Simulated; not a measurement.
# GaTiFe2, r2SCANh: a self-consistent calculation at fixed positions

Program: an electronic-structure code (development build), plane waves with its own PAW datasets. The cell matches entry 1524873 of the Crystallography Open Database, at 0.997 times its volume per atom.

## Input

Lengths are in Å, energies in eV and positions fractional. Keys for the starting density, mixing and convergence are left out.

```yaml
crystal:
  lattice:
    - [0.0, 2.924418, 2.924418]
    - [2.924418, 0.0, 2.924418]
    - [2.924418, 2.924418, 0.0]
  atoms:
    - { symbol: Ga, position: [0.0, 0.0, 0.0] }
    - { symbol: Ti, position: [0.5, 0.5, 0.5], spin: 1.0 }
    - { symbol: Fe, position: [0.25, 0.25, 0.25], spin: 4.0 }
    - { symbol: Fe, position: [0.75, 0.75, 0.75], spin: 4.0 }
kpoints:
  mp_grid: { grid: [5, 5, 5], shift: [0, 0, 0] }
magnetization:
  spin_polarized: true
scf:
  occupations: { method: fermi_dirac }
hamiltonian:
  pseudopotentials: { kind: paw }
  xc: r2scanh
basis:
  ecutwfc: 500
```

## Result

- Free energy: -15263.9118 eV per cell, -3815.9780 eV per atom (its zero depends on the PAW datasets)
- Energy extrapolated to zero smearing: -15263.8752 eV per cell
- Valence electrons: 57
- k-points at the start of the run: 10
- Spin: collinear
- Total spin moment of the cell: about 4.3 μB

Electrons near each atom are the smooth valence density's integral over a sphere (radii in Å: Ga 1.40, Ti 1.40, Fe 1.40). The spheres may overlap, only waves up to 11 Å⁻¹ are summed, and the values aren't ionic charges. The spin moments are the program's own, from other spheres that don't overlap.

| Atom | Electrons | Spin moment, μB |
|---|---|---|
| Ga 1 | 12.68 | -0.01 |
| Ti 2 | 11.42 | -0.98 |
| Fe 3 | 16.00 | 2.88 |
| Fe 4 | 16.00 | 2.88 |

Long-wave Fourier components of the smooth valence density, as the integral over the cell of the density times exp(-iG·r), in electrons:

| h k l | d, Å | Re | Im |
|---|---|---|---|
| 0 0 1 | 3.377 | 1.70 | 0.00 |
| 0 1 0 | 3.377 | 1.70 | 0.00 |
| 1 0 0 | 3.377 | 1.70 | 0.00 |
| 1 1 1 | 3.377 | 1.70 | 0.00 |
| 0 1 1 | 2.924 | -6.34 | 0.00 |
| 1 0 1 | 2.924 | -6.34 | 0.00 |
| 1 1 0 | 2.924 | -6.34 | 0.00 |
| 0 1 -1 | 2.068 | 29.3 | 0.00 |
| 1 0 -1 | 2.068 | 29.3 | 0.00 |
| 1 1 2 | 2.068 | 29.3 | 0.00 |
| 1 2 1 | 2.068 | 29.3 | 0.00 |
| 1 -1 0 | 2.068 | 29.3 | 0.00 |
| 2 1 1 | 2.068 | 29.3 | 0.00 |
| 0 1 2 | 1.764 | 2.24 | 0.00 |

This state isn't known to be the ground state.
